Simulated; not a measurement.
# UO2, PBE +U with spin-orbit coupling: a self-consistent calculation at fixed positions

Program: an electronic-structure code (development build), plane waves with its own PAW datasets. The cell is a known structure type with other elements put in, at an estimated volume, with no exact symmetry. It was generated, and needn't be a real material.

## Input

Lengths are in Å, energies in eV and positions fractional. Keys for the starting density, mixing and convergence are left out.

```yaml
crystal:
  lattice:
    - [0.0, 2.76338053, 2.76338053]
    - [2.76338053, 0.0, 2.76338053]
    - [2.76338053, 2.76338053, 0.0]
  atoms:
    - { symbol: U, position: [0.035905356, 0.020640988, 0.959666035] }
    - { symbol: O, position: [0.266119321, 0.241359273, 0.247975351] }
    - { symbol: O, position: [0.774708255, 0.687985426, 0.782847287] }
kpoints:
  mp_grid: { grid: [6, 6, 6], shift: [0.0, 0.0, 0.0] }
magnetization:
  noncollinear: true
  spin_orbit: true
scf:
  occupations: { method: fermi_dirac }
hamiltonian:
  pseudopotentials: { kind: paw_fr }
  xc: pbe
  hubbard:
    projectors: all-electron-ortho-atomic
    sites: [{ species: U, l: f, u_eff: 5.73 }]
basis:
  ecutwfc: 420
```

## Result

- Free energy: -15312.2742 eV per cell, -5104.0914 eV per atom (its zero depends on the PAW datasets)
- Energy extrapolated to zero smearing: -15312.2742 eV per cell
- Valence electrons: 26
- k-points at the start of the run: 112
- Spin: spinor wavefunctions, with every site's spin moment under 0.01 μB

Electrons near each atom are the smooth valence density's integral over a sphere (radii in Å: U 1.40, O 0.95). The spheres may overlap, only waves up to 11 Å⁻¹ are summed, and the values aren't ionic charges.

| Atom | Electrons |
|---|---|
| U 1 | 10.85 |
| O 2 | 5.76 |
| O 3 | 5.78 |

Eigenvalues of the Hubbard occupation matrices (spin and orbital together):

- U 1 5f: 0.03 0.03 0.03 0.03 0.03 0.03 0.04 0.04 0.04 0.04 0.10 0.10 0.99 0.99

Long-wave Fourier components of the smooth valence density, as the integral over the cell of the density times exp(-iG·r), in electrons:

| h k l | d, Å | Re | Im |
|---|---|---|---|
| 0 0 1 | 3.191 | 6.86 | 1.39 |
| 0 1 0 | 3.191 | 4.43 | -1.11 |
| 1 0 0 | 3.191 | 6.15 | -1.38 |
| 1 1 1 | 3.191 | 6.30 | -0.60 |
| 0 1 1 | 2.763 | -3.84 | -0.49 |
| 1 0 1 | 2.763 | -3.59 | 2.07 |
| 1 1 0 | 2.763 | -4.07 | -2.49 |
| 1 2 1 | 1.954 | 7.51 | 0.83 |
| 2 1 1 | 1.954 | 7.63 | -1.37 |
| 0 1 -1 | 1.954 | 7.16 | 1.07 |
| 1 0 -1 | 1.954 | 7.55 | -1.04 |
| 1 1 2 | 1.954 | 7.75 | -0.30 |
| 1 -1 0 | 1.954 | 7.32 | -2.19 |
| 0 1 2 | 1.666 | 0.55 | 0.27 |

A later search on this cell and these settings reached a state 229 meV per atom lower, so the state above isn't the ground state. An open f shell has many self-consistent states, and a run often ends in a higher one.
